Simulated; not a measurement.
# Co2O6BaPr, PBE: a self-consistent calculation at fixed positions

Program: an electronic-structure code (development build), plane waves with its own PAW datasets. The cell is strained, with displaced atoms. It was generated, and needn't be a real material.

## Input

Lengths are in Å, energies in eV and positions fractional. Keys for the starting density, mixing and convergence are left out.

```yaml
crystal:
  lattice:
    - [4.051297, 0.004542, 0.010932]
    - [0.004542, 3.971059, 0.007057]
    - [0.021347, 0.01378, 7.867123]
  atoms:
    - { symbol: Co, position: [0.511414, 0.506452, 0.255724] }
    - { symbol: Co, position: [0.508443, 0.483416, 0.75006] }
    - { symbol: O, position: [0.494938, 0.99625, 0.225524] }
    - { symbol: O, position: [0.01167, 0.48997, 0.219723] }
    - { symbol: O, position: [0.493484, 0.004178, 0.772143] }
    - { symbol: O, position: [0.991679, 0.509593, 0.775661] }
    - { symbol: Ba, position: [0.990895, 0.997478, 0.003081] }
    - { symbol: Pr, position: [0.002915, 0.003133, 0.496814] }
    - { symbol: O, position: [0.47857, 0.499818, 0.002575] }
    - { symbol: O, position: [0.50895, 0.505263, 0.498574] }
kpoints:
  mp_grid: { grid: [5, 5, 3], shift: [0.5, 0.0, 0.0] }
magnetization:
  spin_polarized: false
scf:
  occupations: { method: fermi_dirac }
  lower_state_search: "off"
hamiltonian:
  pseudopotentials: { kind: paw }
  xc: pbe
basis:
  ecutwfc: 420
```

## Result

- Free energy: -26541.7488 eV per cell, -2654.1749 eV per atom (its zero depends on the PAW datasets)
- Energy extrapolated to zero smearing: -26541.3646 eV per cell
- Valence electrons: 93
- k-points at the start of the run: 38
- Spin: not polarised

Electrons near each atom are the smooth valence density's integral over a sphere (radii in Å: Co 1.39, O 0.95, Ba 1.40, Pr 1.40). The spheres may overlap, only waves up to 11 Å⁻¹ are summed, and the values aren't ionic charges.

| Atom | Electrons |
|---|---|
| Co 1 | 17.10 |
| Co 2 | 17.06 |
| O 3 | 5.58 |
| O 4 | 5.57 |
| O 5 | 5.58 |
| O 6 | 5.57 |
| Ba 7 | 7.48 |
| Pr 8 | 10.14 |
| O 9 | 5.56 |
| O 10 | 5.61 |

Long-wave Fourier components of the smooth valence density, as its integral over the cell times exp(-iG·r), in electrons:

| h k l | d, Å | Re | Im |
|---|---|---|---|
| 0 0 1 | 7.867 | 0.50 | -0.48 |
| 1 0 0 | 4.051 | -25.1 | 1.04 |
| 0 1 0 | 3.971 | -25.1 | -0.82 |
| 0 0 2 | 3.933 | -24.2 | 0.62 |
| 1 0 1 | 3.610 | -1.74 | -0.76 |
| 1 0 -1 | 3.594 | -1.09 | -0.57 |
| 0 1 1 | 3.550 | -0.42 | -0.05 |
| 0 1 -1 | 3.540 | -3.58 | 0.07 |
| 1 1 0 | 2.839 | 23.6 | -0.75 |
| 1 -1 0 | 2.833 | 23.6 | -1.91 |
| 1 0 2 | 2.830 | 23.6 | -2.23 |
| 1 0 -2 | 2.814 | 23.9 | -0.54 |
| 0 1 2 | 2.800 | 23.0 | 0.25 |
| 0 1 -2 | 2.790 | 23.3 | 1.49 |

This state isn't known to be the ground state.
